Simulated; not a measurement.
# BrH2, r2SCAN: a self-consistent calculation at fixed positions

Program: an electronic-structure code (development build), plane waves with its own PAW datasets. The system is an isolated atom, molecule or cluster in a periodic box.

## Input

Lengths are in Å, energies in eV and positions fractional. Keys for the starting density, mixing and convergence are left out.

```yaml
crystal:
  lattice:
    - [11.012265, 0.0, 0.0]
    - [0.0, 11.012265, 0.0]
    - [0.0, 0.0, 11.012265]
  atoms:
    - { symbol: Br, position: [0.5, 0.5, 0.5], spin: 1.0 }
    - { symbol: H, position: [0.5, 0.5, 0.636761243] }
    - { symbol: H, position: [0.5, 0.5, 0.363238757] }
kpoints:
  mp_grid: { grid: [1, 1, 1], shift: [0.0, 0.0, 0.0] }
magnetization:
  spin_polarized: true
scf:
  occupations: { method: fermi_dirac }
hamiltonian:
  pseudopotentials: { kind: paw }
  xc: r2scan
basis:
  ecutwfc: 500
```

## Result

- Free energy: -2822.3813 eV per cell, -940.7938 eV per atom (its zero depends on the PAW datasets)
- Energy extrapolated to zero smearing: -2822.3813 eV per cell
- Valence electrons: 9
- k-points at the start of the run: 1
- Spin: collinear
- Total spin moment of the cell: about 1.0 μB

Electrons near each atom are the smooth valence density's integral over a sphere (radii in Å: Br 1.40, H 0.66). The spheres may overlap, only waves up to 11 Å⁻¹ are summed, and the values aren't ionic charges. The spin moments are the program's own, from other spheres that don't overlap.

| Atom | Electrons | Spin moment, μB |
|---|---|---|
| Br 1 | 6.39 | 0.02 |
| H 2 | 0.65 | 0.27 |
| H 3 | 0.65 | 0.27 |

Long-wave Fourier components of the smooth valence density, as its integral over the cell times exp(-iG·r), in electrons:

| h k l | d, Å | Re | Im |
|---|---|---|---|
| 0 0 1 | 11.012 | -7.85 | 0.00 |
| 0 1 0 | 11.012 | -8.44 | 0.00 |
| 1 0 0 | 11.012 | -8.44 | 0.00 |
| 0 1 1 | 7.787 | 7.35 | 0.00 |
| 0 1 -1 | 7.787 | 7.35 | 0.00 |
| 1 0 1 | 7.787 | 7.35 | 0.00 |
| 1 0 -1 | 7.787 | 7.35 | 0.00 |
| 1 1 0 | 7.787 | 7.92 | 0.00 |
| 1 -1 0 | 7.787 | 7.92 | 0.00 |
| 1 1 1 | 6.358 | -6.88 | 0.00 |
| 1 1 -1 | 6.358 | -6.88 | 0.00 |
| 1 -1 1 | 6.358 | -6.88 | 0.00 |
| 1 -1 -1 | 6.358 | -6.88 | 0.00 |
| 0 0 2 | 5.506 | 5.26 | 0.00 |

This state isn't known to be the ground state.
